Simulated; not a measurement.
# Nb6Br4Ge6, a composed functional: a self-consistent calculation at fixed positions

Program: an electronic-structure code (development build), plane waves with its own PAW datasets. The cell is a crystal's, with a point defect. It was generated, and needn't be a real material.

## Input

Lengths are in Å, energies in eV and positions fractional. Keys for the starting density, mixing and convergence are left out.

```yaml
crystal:
  lattice:
    - [-0.050064, 4.062194, -0.077507]
    - [8.721263, -2.138843, 0.044785]
    - [1.409447, 0.175773, -9.919267]
  atoms:
    - { symbol: Nb, position: [0.670038, 0.354929, 0.854265] }
    - { symbol: Br, position: [0.320185, 0.637908, 0.146425] }
    - { symbol: Ge, position: [0.098947, 0.180364, 0.724994] }
    - { symbol: Ge, position: [0.896754, 0.810061, 0.283751] }
    - { symbol: Nb, position: [0.470157, 0.935644, 0.826563] }
    - { symbol: Nb, position: [0.53713, 0.058194, 0.175262] }
    - { symbol: Nb, position: [0.378362, 0.767493, 0.49136] }
    - { symbol: Nb, position: [0.630092, 0.221777, 0.508673] }
    - { symbol: Ge, position: [0.976299, 0.944733, 0.623229] }
    - { symbol: Ge, position: [0.032903, 0.052482, 0.379838] }
    - { symbol: Nb, position: [0.290958, 0.600212, 0.874137] }
    - { symbol: Br, position: [0.720271, 0.397737, 0.132445] }
    - { symbol: Ge, position: [0.076987, 0.134408, 0.952975] }
    - { symbol: Ge, position: [0.926618, 0.864531, 0.045369] }
    - { symbol: Br, position: [0.7856, 0.553065, 0.605309] }
    - { symbol: Br, position: [0.223603, 0.449824, 0.392555] }
kpoints:
  mp_grid: { grid: [5, 2, 2], shift: [0.5, 0.0, 0.5] }
magnetization:
  spin_polarized: false
scf:
  occupations: { method: fermi_dirac }
  lower_state_search: "off"
hamiltonian:
  pseudopotentials: { kind: paw }
  xc: { exchange: r2scan, correlation: pbe }
total_charge: -1
basis:
  ecutwfc: 500
```

## Result

- Free energy: -64344.2404 eV per cell, -4021.5150 eV per atom (its zero depends on the PAW datasets)
- Energy extrapolated to zero smearing: -64344.0171 eV per cell
- Valence electrons: 191
- k-points at the start of the run: 10
- Spin: not polarised

Electrons near each atom are the smooth valence density's integral over a sphere (radii in Å: Nb 1.40, Br 1.40, Ge 1.40). The spheres may overlap, only waves up to 11 Å⁻¹ are summed, and the values aren't ionic charges.

| Atom | Electrons |
|---|---|
| Nb 1 | 11.15 |
| Br 2 | 6.28 |
| Ge 3 | 13.25 |
| Ge 4 | 13.12 |
| Nb 5 | 11.10 |
| Nb 6 | 11.01 |
| Nb 7 | 11.00 |
| Nb 8 | 10.97 |
| Ge 9 | 13.10 |
| Ge 10 | 13.12 |
| Nb 11 | 11.04 |
| Br 12 | 6.15 |
| Ge 13 | 13.26 |
| Ge 14 | 13.07 |
| Br 15 | 6.17 |
| Br 16 | 6.19 |

Long-wave Fourier components of the smooth valence density, as its integral over the cell times exp(-iG·r), in electrons:

| h k l | d, Å | Re | Im |
|---|---|---|---|
| 0 0 1 | 9.915 | 2.46 | 8.60 |
| 0 1 0 | 8.608 | 40.5 | -0.16 |
| 0 1 1 | 7.006 | 13.3 | -5.57 |
| 0 1 -1 | 6.090 | -21.2 | 3.22 |
| 0 0 2 | 4.957 | 4.56 | 11.3 |
| 0 1 2 | 4.584 | 5.36 | -4.88 |
| 0 2 0 | 4.304 | 3.09 | -1.14 |
| 0 2 1 | 4.168 | 9.84 | 0.82 |
| 0 1 -2 | 4.056 | -7.94 | 7.22 |
| 1 -1 0 | 3.977 | 21.6 | 0.42 |
| 1 0 0 | 3.925 | 22.9 | -0.56 |
| 0 2 -1 | 3.759 | 1.25 | 0.61 |
| 1 0 1 | 3.739 | 7.78 | -3.21 |
| 1 -1 1 | 3.698 | -7.69 | -1.00 |

This state isn't known to be the ground state.
